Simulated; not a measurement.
# Rh8Ge4, PBE: a self-consistent calculation at fixed positions

Program: an electronic-structure code (development build), plane waves with its own PAW datasets. The cell is a known structure type with other elements put in, at an estimated volume. It was generated, and needn't be a real material.

## Input

Lengths are in Å, energies in eV and positions fractional. Keys for the starting density, mixing and convergence are left out.

```yaml
crystal:
  lattice:
    - [5.949461, 0.0, 0.0]
    - [0.0, 4.368792, 0.0]
    - [0.0, 0.0, 8.166788]
  atoms:
    - { symbol: Rh, position: [0.167, 0.25, 0.577] }
    - { symbol: Rh, position: [0.333, 0.75, 0.077] }
    - { symbol: Rh, position: [0.667, 0.25, 0.923] }
    - { symbol: Rh, position: [0.833, 0.75, 0.423] }
    - { symbol: Rh, position: [0.026, 0.25, 0.2] }
    - { symbol: Rh, position: [0.474, 0.75, 0.7] }
    - { symbol: Rh, position: [0.526, 0.25, 0.3] }
    - { symbol: Rh, position: [0.974, 0.75, 0.8] }
    - { symbol: Ge, position: [0.73, 0.25, 0.6] }
    - { symbol: Ge, position: [0.77, 0.75, 0.1] }
    - { symbol: Ge, position: [0.23, 0.25, 0.9] }
    - { symbol: Ge, position: [0.27, 0.75, 0.4] }
kpoints:
  mp_grid: { grid: [3, 4, 3], shift: [0.0, 0.0, 0.0] }
magnetization:
  spin_polarized: false
scf:
  occupations: { method: fermi_dirac, width: 0.1206 }
  lower_state_search: "off"
hamiltonian:
  pseudopotentials: { kind: paw }
  xc: pbe
basis:
  ecutwfc: 420
```

## Result

- Free energy: -68404.6449 eV per cell, -5700.3871 eV per atom (its zero depends on the PAW datasets)
- Energy extrapolated to zero smearing: -68404.3426 eV per cell
- Valence electrons: 192
- k-points at the start of the run: 12
- Spin: not polarised

Electrons near each atom are the smooth valence density's integral over a sphere (radii in Å: Rh 1.40, Ge 1.40). The spheres may overlap, only waves up to 11 Å⁻¹ are summed, and the values aren't ionic charges.

| Atom | Electrons |
|---|---|
| Rh 1 | 16.06 |
| Rh 2 | 16.06 |
| Rh 3 | 16.06 |
| Rh 4 | 16.06 |
| Rh 5 | 15.91 |
| Rh 6 | 15.91 |
| Rh 7 | 15.91 |
| Rh 8 | 15.91 |
| Ge 9 | 12.84 |
| Ge 10 | 12.84 |
| Ge 11 | 12.84 |
| Ge 12 | 12.84 |

Long-wave Fourier components of the smooth valence density, as its integral over the cell times exp(-iG·r), in electrons:

| h k l | d, Å | Re | Im |
|---|---|---|---|
| 1 0 1 | 4.809 | -2.87 | 0.00 |
| 1 0 -1 | 4.809 | -2.87 | 0.00 |
| 0 0 2 | 4.083 | 1.16 | 0.00 |
| 0 1 1 | 3.852 | 0.93 | 0.00 |
| 0 1 -1 | 3.852 | -0.93 | 0.00 |
| 1 0 2 | 3.367 | 0.70 | 0.00 |
| 1 0 -2 | 3.367 | -0.70 | 0.00 |
| 1 1 1 | 3.234 | 0.37 | 0.00 |
| 1 1 -1 | 3.234 | 0.37 | 0.00 |
| 1 -1 1 | 3.234 | -0.37 | 0.00 |
| 1 -1 -1 | 3.234 | -0.37 | 0.00 |
| 2 0 0 | 2.975 | -18.1 | 0.00 |
| 2 0 1 | 2.795 | 9.30 | 0.00 |
| 2 0 -1 | 2.795 | -9.30 | 0.00 |

This state isn't known to be the ground state.
